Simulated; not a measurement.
# CSH4, r2SCAN: a self-consistent calculation at fixed positions

Program: an electronic-structure code (development build), plane waves with its own PAW datasets. The system is an isolated atom, molecule or cluster in a periodic box.

## Input

Lengths are in Å, energies in eV and positions fractional. Keys for the starting density, mixing and convergence are left out.

```yaml
crystal:
  lattice:
    - [12.799502, 0.0, 0.0]
    - [0.0, 11.649749, 0.0]
    - [0.0, 0.0, 11.664271]
  atoms:
    - { symbol: C, position: [0.435577732, 0.497960074, 0.517285179] }
    - { symbol: S, position: [0.566914208, 0.45435622, 0.51255481] }
    - { symbol: H, position: [0.401149256, 0.516112697, 0.428612997] }
    - { symbol: H, position: [0.390597863, 0.429147286, 0.556557047] }
    - { symbol: H, position: [0.429485671, 0.570852714, 0.571387003] }
    - { symbol: H, position: [0.609402137, 0.532519621, 0.431772019] }
kpoints:
  mp_grid: { grid: [1, 1, 1], shift: [0.0, 0.0, 0.0] }
magnetization:
  spin_polarized: false
scf:
  occupations: { method: fixed }
  lower_state_search: "off"
hamiltonian:
  pseudopotentials: { kind: paw }
  xc: r2scan
basis:
  ecutwfc: 500
```

## Result

- Free energy: -1221.7508 eV per cell, -203.6251 eV per atom (its zero depends on the PAW datasets)
- Valence electrons: 14
- k-points at the start of the run: 1
- Spin: not polarised

Electrons near each atom are the smooth valence density's integral over a sphere (radii in Å: C 1.06, S 1.32, H 0.66). The spheres may overlap, only waves up to 11 Å⁻¹ are summed, and the values aren't ionic charges.

| Atom | Electrons |
|---|---|
| C 1 | 4.55 |
| S 2 | 5.67 |
| H 3 | 0.81 |
| H 4 | 0.88 |
| H 5 | 0.92 |
| H 6 | 0.70 |

Long-wave Fourier components of the smooth valence density, as its integral over the cell times exp(-iG·r), in electrons:

| h k l | d, Å | Re | Im |
|---|---|---|---|
| 1 0 0 | 12.800 | -12.0 | -0.06 |
| 0 0 1 | 11.664 | -13.0 | 0.84 |
| 0 1 0 | 11.650 | -12.9 | -1.44 |
| 1 0 1 | 8.621 | 11.5 | -0.70 |
| 1 0 -1 | 8.621 | 10.9 | 0.82 |
| 1 1 0 | 8.616 | 11.6 | 1.38 |
| 1 -1 0 | 8.616 | 10.6 | -1.09 |
| 0 1 1 | 8.243 | 12.2 | 0.64 |
| 0 1 -1 | 8.243 | 11.9 | 2.12 |
| 1 1 1 | 6.930 | -11.2 | -0.60 |
| 1 1 -1 | 6.930 | -10.4 | -2.05 |
| 1 -1 1 | 6.930 | -10.0 | 1.68 |
| 1 -1 -1 | 6.930 | -9.69 | 0.41 |
| 2 0 0 | 6.400 | 7.02 | 0.24 |

This state isn't known to be the ground state.
